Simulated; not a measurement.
# NiSe4Mo2, PBE +U with spin-orbit coupling: a self-consistent calculation at fixed positions

Program: an electronic-structure code (development build), plane waves with its own PAW datasets. The cell is a known structure type with other elements put in, then strained and with its atoms displaced. It was generated, and needn't be a real material.

## Input

Lengths are in Å, energies in eV and positions fractional. Keys for the starting density, mixing and convergence are left out.

```yaml
crystal:
  lattice:
    - [-0.002586, 3.468799, 0.015445]
    - [3.797068, -1.712985, 5.412239]
    - [2.977375, -0.026579, -5.45471]
  atoms:
    - { symbol: Ni, position: [0.973599, 0.98798, 0.033435], spin: 2, spin_axis: [0.47911, -0.00428, -0.87775] }
    - { symbol: Se, position: [0.353436, 0.763318, 0.046269] }
    - { symbol: Se, position: [0.616006, 0.300429, 0.002388] }
    - { symbol: Se, position: [0.131429, 0.209823, 0.446799] }
    - { symbol: Se, position: [0.876011, 0.788468, 0.54037] }
    - { symbol: Mo, position: [0.269483, 0.492744, 0.31678], spin: 2, spin_axis: [0.47911, -0.00428, -0.87775] }
    - { symbol: Mo, position: [0.77337, 0.489562, 0.670909], spin: 2, spin_axis: [0.47911, -0.00428, -0.87775] }
kpoints:
  mp_grid: { grid: [5, 3, 3], shift: [0.5, 0.5, 0.5] }
magnetization:
  noncollinear: true
  spin_orbit: true
scf:
  occupations: { method: fermi_dirac }
hamiltonian:
  pseudopotentials: { kind: paw_fr }
  xc: pbe
  hubbard:
    projectors: all-electron-ortho-atomic
    sites: [{ species: Ni, l: d, u_eff: 5.86 }]
basis:
  ecutwfc: 420
```

## Result

- Free energy: -37631.2462 eV per cell, -5375.8923 eV per atom (its zero depends on the PAW datasets)
- Energy extrapolated to zero smearing: -37631.2012 eV per cell
- Valence electrons: 110
- k-points at the start of the run: 45
- Spin: spinor wavefunctions
- Total spin moment of the cell: about (-0.1, -1.0, -0.3) μB

Electrons near each atom are the smooth valence density's integral over a sphere (radii in Å: Ni 1.38, Se 1.40, Mo 1.40). The spheres may overlap, only waves up to 11 Å⁻¹ are summed, and the values aren't ionic charges. The spin moments are the program's own, under a smooth weight round each atom that overlaps its neighbours', so an atom can show some of a neighbour's spin and they needn't add up to the total.

| Atom | Electrons | Spin moment (x, y, z), μB |
|---|---|---|
| Ni 1 | 17.73 | -0.11, -0.80, -0.25 |
| Se 2 | 15.19 | 0.00, -0.02, -0.01 |
| Se 3 | 15.22 | 0.00, -0.02, -0.01 |
| Se 4 | 15.45 | 0.00, -0.01, 0.00 |
| Se 5 | 15.23 | 0.00, -0.01, 0.00 |
| Mo 6 | 12.97 | 0.00, -0.03, -0.01 |
| Mo 7 | 12.76 | -0.01, -0.03, -0.01 |

Eigenvalues of the Hubbard occupation matrices (spin and orbital together):

- Ni 1 3d: 0.17 0.88 0.94 0.97 0.97 0.98 0.98 0.98 0.98 0.99

Long-wave Fourier components of the smooth valence density, as the integral over the cell of the density times exp(-iG·r), in electrons:

| h k l | d, Å | Re | Im |
|---|---|---|---|
| 0 1 0 | 5.928 | -3.28 | 0.66 |
| 0 0 1 | 5.568 | 6.48 | -9.15 |
| 0 1 -1 | 5.439 | 19.9 | 5.06 |
| 0 1 1 | 3.378 | 10.5 | -1.86 |
| 1 0 0 | 3.332 | 14.6 | 0.43 |
| 1 -1 0 | 3.326 | 19.4 | -3.62 |
| 0 2 -1 | 3.292 | 7.79 | 9.12 |
| 0 1 -2 | 3.106 | 5.96 | 6.03 |
| 1 0 -1 | 3.040 | 4.28 | 0.19 |
| 1 -1 1 | 3.017 | 0.79 | -5.68 |
| 0 2 0 | 2.964 | -9.87 | 11.8 |
| 0 0 2 | 2.784 | 39.6 | -10.7 |
| 0 2 -2 | 2.720 | -35.4 | 9.87 |
| 1 -1 -1 | 2.717 | -33.0 | 1.44 |

This state isn't known to be the ground state.
